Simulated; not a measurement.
# Dy2Ho2F12, a composed functional: a self-consistent calculation at fixed positions

Program: an electronic-structure code (development build), plane waves with its own PAW datasets. The cell is a known structure type with other elements put in, then strained and with its atoms displaced. It was generated, and needn't be a real material.

## Input

Lengths are in Å, energies in eV and positions fractional. Keys for the starting density, mixing and convergence are left out.

```yaml
crystal:
  lattice:
    - [3.736281, 5.62997, -0.031745]
    - [3.75975, -5.645791, 0.078048]
    - [-0.032953, 0.052673, -5.409554]
  atoms:
    - { symbol: Dy, position: [0.240051, 0.76286, 0.549257] }
    - { symbol: Dy, position: [0.749484, 0.245585, 0.432316] }
    - { symbol: Ho, position: [0.243575, 0.249562, 0.005702] }
    - { symbol: Ho, position: [0.735609, 0.749259, 0.98848] }
    - { symbol: F, position: [0.428866, 0.563117, 0.825794] }
    - { symbol: F, position: [0.063477, 0.949617, 0.815279] }
    - { symbol: F, position: [0.56762, 0.463581, 0.147219] }
    - { symbol: F, position: [0.926016, 0.102886, 0.17464] }
    - { symbol: F, position: [0.707171, 0.949385, 0.728837] }
    - { symbol: F, position: [0.830751, 0.562218, 0.757757] }
    - { symbol: F, position: [0.934769, 0.673467, 0.251706] }
    - { symbol: F, position: [0.57993, 0.833006, 0.265817] }
    - { symbol: F, position: [0.324793, 0.09452, 0.274181] }
    - { symbol: F, position: [0.184813, 0.44909, 0.250832] }
    - { symbol: F, position: [0.071135, 0.306922, 0.718476] }
    - { symbol: F, position: [0.442625, 0.166684, 0.735205] }
kpoints:
  mp_grid: { grid: [3, 3, 4], shift: [0.0, 0.0, 0.0] }
magnetization:
  spin_polarized: false
scf:
  occupations: { method: gaussian, width: 0.17 }
  lower_state_search: "off"
hamiltonian:
  pseudopotentials: { kind: paw }
  xc: { exchange: { b88: 0.68, rpw86: 0.32 }, correlation: lda }
basis:
  ecutwfc: 420
```

## Result

- Free energy: -54187.9491 eV per cell, -3386.7468 eV per atom (its zero depends on the PAW datasets)
- Energy extrapolated to zero smearing: -54187.5244 eV per cell
- Valence electrons: 166
- k-points at the start of the run: 19
- Spin: not polarised

Electrons near each atom are the smooth valence density's integral over a sphere (radii in Å: Dy 1.40, Ho 1.40, F 0.96). The spheres may overlap, only waves up to 11 Å⁻¹ are summed, and the values aren't ionic charges.

| Atom | Electrons |
|---|---|
| Dy 1 | 17.48 |
| Dy 2 | 17.51 |
| Ho 3 | 19.34 |
| Ho 4 | 19.42 |
| F 5 | 6.78 |
| F 6 | 6.78 |
| F 7 | 6.81 |
| F 8 | 6.79 |
| F 9 | 6.76 |
| F 10 | 6.76 |
| F 11 | 6.74 |
| F 12 | 6.77 |
| F 13 | 6.77 |
| F 14 | 6.77 |
| F 15 | 6.74 |
| F 16 | 6.73 |

Long-wave Fourier components of the smooth valence density, as its integral over the cell times exp(-iG·r), in electrons:

| h k l | d, Å | Re | Im |
|---|---|---|---|
| 0 1 0 | 6.253 | 1.42 | -2.51 |
| 1 0 0 | 6.230 | 1.33 | 1.09 |
| 1 -1 0 | 5.637 | 18.7 | 2.89 |
| 0 0 1 | 5.409 | 12.7 | -0.42 |
| 0 1 -1 | 4.134 | 3.20 | -2.52 |
| 1 0 1 | 4.085 | 3.66 | 3.00 |
| 1 0 -1 | 4.083 | -7.83 | 0.80 |
| 0 1 1 | 4.049 | -13.5 | 2.82 |
| 1 -1 1 | 3.941 | 68.3 | 6.18 |
| 1 -1 -1 | 3.865 | 63.0 | -0.33 |
| 1 1 0 | 3.748 | -14.4 | -1.19 |
| 1 -2 0 | 3.365 | -4.86 | 1.20 |
| 2 -1 0 | 3.354 | -6.55 | -0.17 |
| 0 2 0 | 3.127 | -36.1 | -5.92 |

This state isn't known to be the ground state.
